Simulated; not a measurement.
# Cu2FeSnSe4, r2SCAN: a self-consistent calculation at fixed positions

Program: an electronic-structure code (development build), plane waves with its own PAW datasets. The cell is a known structure type with other elements put in, at an estimated volume. It was generated, and needn't be a real material.

## Input

Lengths are in Å, energies in eV and positions fractional. Keys for the starting density, mixing and convergence are left out.

```yaml
crystal:
  lattice:
    - [0.0, 5.689957, 0.0]
    - [5.689957, 0.0, 0.0]
    - [2.844979, 2.844979, -5.599641]
  atoms:
    - { symbol: Cu, position: [0.75, 0.25, 0.5] }
    - { symbol: Cu, position: [0.25, 0.75, 0.5] }
    - { symbol: Fe, position: [0.0, 0.0, 0.0] }
    - { symbol: Sn, position: [0.5, 0.5, 0.0] }
    - { symbol: Se, position: [0.62593, 0.62593, 0.25976] }
    - { symbol: Se, position: [0.37407, 0.88569, 0.74024] }
    - { symbol: Se, position: [0.11431, 0.11431, 0.25976] }
    - { symbol: Se, position: [0.88569, 0.37407, 0.74024] }
kpoints:
  mp_grid: { grid: [4, 4, 3], shift: [0.5, 0.5, 0.0] }
magnetization:
  spin_polarized: false
scf:
  occupations: { method: fermi_dirac }
  lower_state_search: "off"
hamiltonian:
  pseudopotentials: { kind: paw }
  xc: r2scan
basis:
  ecutwfc: 500
```

## Result

- Free energy: -45700.0893 eV per cell, -5712.5112 eV per atom (its zero depends on the PAW datasets)
- Energy extrapolated to zero smearing: -45699.9666 eV per cell
- Valence electrons: 132
- k-points at the start of the run: 16
- Spin: not polarised

Electrons near each atom are the smooth valence density's integral over a sphere (radii in Å: Cu 1.40, Fe 1.40, Sn 1.40, Se 1.40). The spheres may overlap, only waves up to 11 Å⁻¹ are summed, and the values aren't ionic charges.

| Atom | Electrons |
|---|---|
| Cu 1 | 18.55 |
| Cu 2 | 18.55 |
| Fe 3 | 15.45 |
| Sn 4 | 12.33 |
| Se 5 | 15.15 |
| Se 6 | 15.15 |
| Se 7 | 15.15 |
| Se 8 | 15.15 |

Long-wave Fourier components of the smooth valence density, as its integral over the cell times exp(-iG·r), in electrons:

| h k l | d, Å | Re | Im |
|---|---|---|---|
| 0 0 1 | 5.600 | -12.4 | 0.00 |
| 0 1 0 | 5.073 | 4.29 | 0.00 |
| 1 0 0 | 5.073 | 4.29 | 0.00 |
| 0 1 1 | 5.073 | 4.29 | 0.00 |
| 1 0 1 | 5.073 | 4.29 | 0.00 |
| 1 -1 0 | 4.023 | -9.46 | 0.00 |
| 1 1 1 | 4.023 | -9.46 | 0.00 |
| 1 1 0 | 3.267 | 50.8 | -45.7 |
| 1 1 2 | 3.267 | 50.8 | 45.7 |
| 1 -1 1 | 3.267 | 50.8 | -45.7 |
| 1 -1 -1 | 3.267 | 50.8 | 45.7 |
| 0 1 -1 | 3.121 | 2.10 | 0.00 |
| 1 0 -1 | 3.121 | 2.10 | 0.00 |
| 0 1 2 | 3.121 | 2.10 | 0.00 |

This state isn't known to be the ground state.
